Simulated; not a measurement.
# ZrTe4Ag2Rb2, a composed functional: a self-consistent calculation at fixed positions

Program: an electronic-structure code (development build), plane waves with its own PAW datasets. The cell is a known structure type with other elements put in, then strained and with its atoms displaced. It was generated, and needn't be a real material.

## Input

Lengths are in Å, energies in eV and positions fractional. Keys for the starting density, mixing and convergence are left out.

```yaml
crystal:
  lattice:
    - [6.678329, 0.118558, 0.004524]
    - [3.201041, -7.80699, -0.001524]
    - [-0.004531, -0.003255, -6.196611]
  atoms:
    - { symbol: Zr, position: [0.988072, 0.970572, 0.992475] }
    - { symbol: Te, position: [0.117519, 0.196578, 0.243745] }
    - { symbol: Te, position: [0.860489, 0.790843, 0.256593] }
    - { symbol: Te, position: [0.360293, 0.788637, 0.74756] }
    - { symbol: Te, position: [0.653053, 0.202757, 0.726514] }
    - { symbol: Ag, position: [0.009136, 0.996535, 0.484853] }
    - { symbol: Ag, position: [0.500203, 0.999607, 0.01982] }
    - { symbol: Rb, position: [0.472739, 0.518252, 0.25759] }
    - { symbol: Rb, position: [9.3e-05, 0.509604, 0.741469] }
kpoints:
  mp_grid: { grid: [3, 3, 3], shift: [0.0, 0.0, 0.5] }
magnetization:
  spin_polarized: false
scf:
  occupations: { method: fermi_dirac, width: 0.0244 }
  lower_state_search: "off"
hamiltonian:
  pseudopotentials: { kind: paw }
  xc: { exchange: pbe, correlation: lda }
basis:
  ecutwfc: 420
```

## Result

- Free energy: -54299.7919 eV per cell, -6033.3102 eV per atom (its zero depends on the PAW datasets)
- Energy extrapolated to zero smearing: -54299.7919 eV per cell
- Valence electrons: 132
- k-points at the start of the run: 14
- Spin: not polarised

Electrons near each atom are the smooth valence density's integral over a sphere (radii in Å: Zr 1.40, Te 1.40, Ag 1.40, Rb 1.40). The spheres may overlap, only waves up to 11 Å⁻¹ are summed, and the values aren't ionic charges.

| Atom | Electrons |
|---|---|
| Zr 1 | 10.07 |
| Te 2 | 14.27 |
| Te 3 | 14.34 |
| Te 4 | 14.22 |
| Te 5 | 14.19 |
| Ag 6 | 18.24 |
| Ag 7 | 18.04 |
| Rb 8 | 7.44 |
| Rb 9 | 7.45 |

Long-wave Fourier components of the smooth valence density, as its integral over the cell times exp(-iG·r), in electrons:

| h k l | d, Å | Re | Im |
|---|---|---|---|
| 0 1 0 | 7.863 | 47.0 | 4.22 |
| 1 0 0 | 6.224 | 12.2 | 0.59 |
| 0 0 1 | 6.197 | 6.76 | -3.36 |
| 1 1 0 | 6.068 | 12.7 | 0.95 |
| 0 1 1 | 4.869 | 8.87 | -1.97 |
| 0 1 -1 | 4.864 | 8.29 | 5.71 |
| 1 0 -1 | 4.395 | -20.9 | 18.7 |
| 1 0 1 | 4.388 | -21.8 | -19.6 |
| 1 1 -1 | 4.337 | -22.6 | -15.2 |
| 1 1 1 | 4.334 | -24.9 | 16.1 |
| 1 -1 0 | 4.195 | 6.71 | 1.41 |
| 1 2 0 | 4.054 | 5.96 | -0.33 |
| 0 2 0 | 3.931 | 8.52 | -1.07 |
| 1 -1 -1 | 3.477 | -19.9 | 48.6 |

This state isn't known to be the ground state.
